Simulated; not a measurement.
# Ge4Se4I4, PBE: a self-consistent calculation at fixed positions

Program: an electronic-structure code (development build), plane waves with its own PAW datasets. The cell is a known structure type with other elements put in, then strained and with its atoms displaced. It was generated, and needn't be a real material.

## Input

Lengths are in Å, energies in eV and positions fractional. Keys for the starting density, mixing and convergence are left out.

```yaml
crystal:
  lattice:
    - [8.373906, 0.018102, -0.000467]
    - [0.008589, 3.969991, 0.00489]
    - [-0.000559, 0.012338, 9.996771]
  atoms:
    - { symbol: Ge, position: [0.1114, 0.2485, 0.133625] }
    - { symbol: Ge, position: [0.398618, 0.810233, 0.619618] }
    - { symbol: Ge, position: [0.613288, 0.257621, 0.347031] }
    - { symbol: Ge, position: [0.879816, 0.766806, 0.859679] }
    - { symbol: Se, position: [0.839705, 0.240841, 0.045581] }
    - { symbol: Se, position: [0.667074, 0.738946, 0.54649] }
    - { symbol: Se, position: [0.348385, 0.192651, 0.445073] }
    - { symbol: Se, position: [0.176463, 0.732595, 0.960305] }
    - { symbol: I, position: [0.507834, 0.24158, 0.825881] }
    - { symbol: I, position: [0.980763, 0.753109, 0.342966] }
    - { symbol: I, position: [0.999395, 0.211518, 0.662815] }
    - { symbol: I, position: [0.47636, 0.72343, 0.176614] }
kpoints:
  mp_grid: { grid: [2, 5, 2], shift: [0.5, 0.5, 0.0] }
magnetization:
  spin_polarized: false
scf:
  occupations: { method: fermi_dirac }
  lower_state_search: "off"
hamiltonian:
  pseudopotentials: { kind: paw }
  xc: pbe
basis:
  ecutwfc: 420
```

## Result

- Free energy: -69107.8683 eV per cell, -5758.9890 eV per atom (its zero depends on the PAW datasets)
- Energy extrapolated to zero smearing: -69107.7068 eV per cell
- Valence electrons: 188
- k-points at the start of the run: 10
- Spin: not polarised

Electrons near each atom are the smooth valence density's integral over a sphere (radii in Å: Ge 1.40, Se 1.40, I 1.40). The spheres may overlap, only waves up to 11 Å⁻¹ are summed, and the values aren't ionic charges.

| Atom | Electrons |
|---|---|
| Ge 1 | 12.64 |
| Ge 2 | 12.82 |
| Ge 3 | 12.64 |
| Ge 4 | 12.53 |
| Se 5 | 14.93 |
| Se 6 | 14.91 |
| Se 7 | 15.02 |
| Se 8 | 14.86 |
| I 9 | 15.04 |
| I 10 | 15.02 |
| I 11 | 15.04 |
| I 12 | 15.05 |

Long-wave Fourier components of the smooth valence density, as its integral over the cell times exp(-iG·r), in electrons:

| h k l | d, Å | Re | Im |
|---|---|---|---|
| 0 0 1 | 9.997 | -2.27 | -2.58 |
| 1 0 0 | 8.374 | -2.26 | 1.76 |
| 1 0 -1 | 6.420 | 27.3 | -3.86 |
| 1 0 1 | 6.419 | 21.4 | -1.28 |
| 0 0 2 | 4.998 | 10.7 | 0.14 |
| 1 0 -2 | 4.292 | 10.9 | -1.52 |
| 1 0 2 | 4.292 | -3.48 | -5.00 |
| 2 0 0 | 4.187 | 33.2 | 7.74 |
| 0 1 0 | 3.970 | 9.48 | 0.08 |
| 2 0 -1 | 3.862 | 6.64 | -2.03 |
| 2 0 1 | 3.862 | -19.1 | -1.77 |
| 0 1 1 | 3.693 | -12.5 | 3.03 |
| 0 1 -1 | 3.687 | -3.07 | -9.25 |
| 1 1 0 | 3.593 | 1.10 | -4.38 |

This state isn't known to be the ground state.
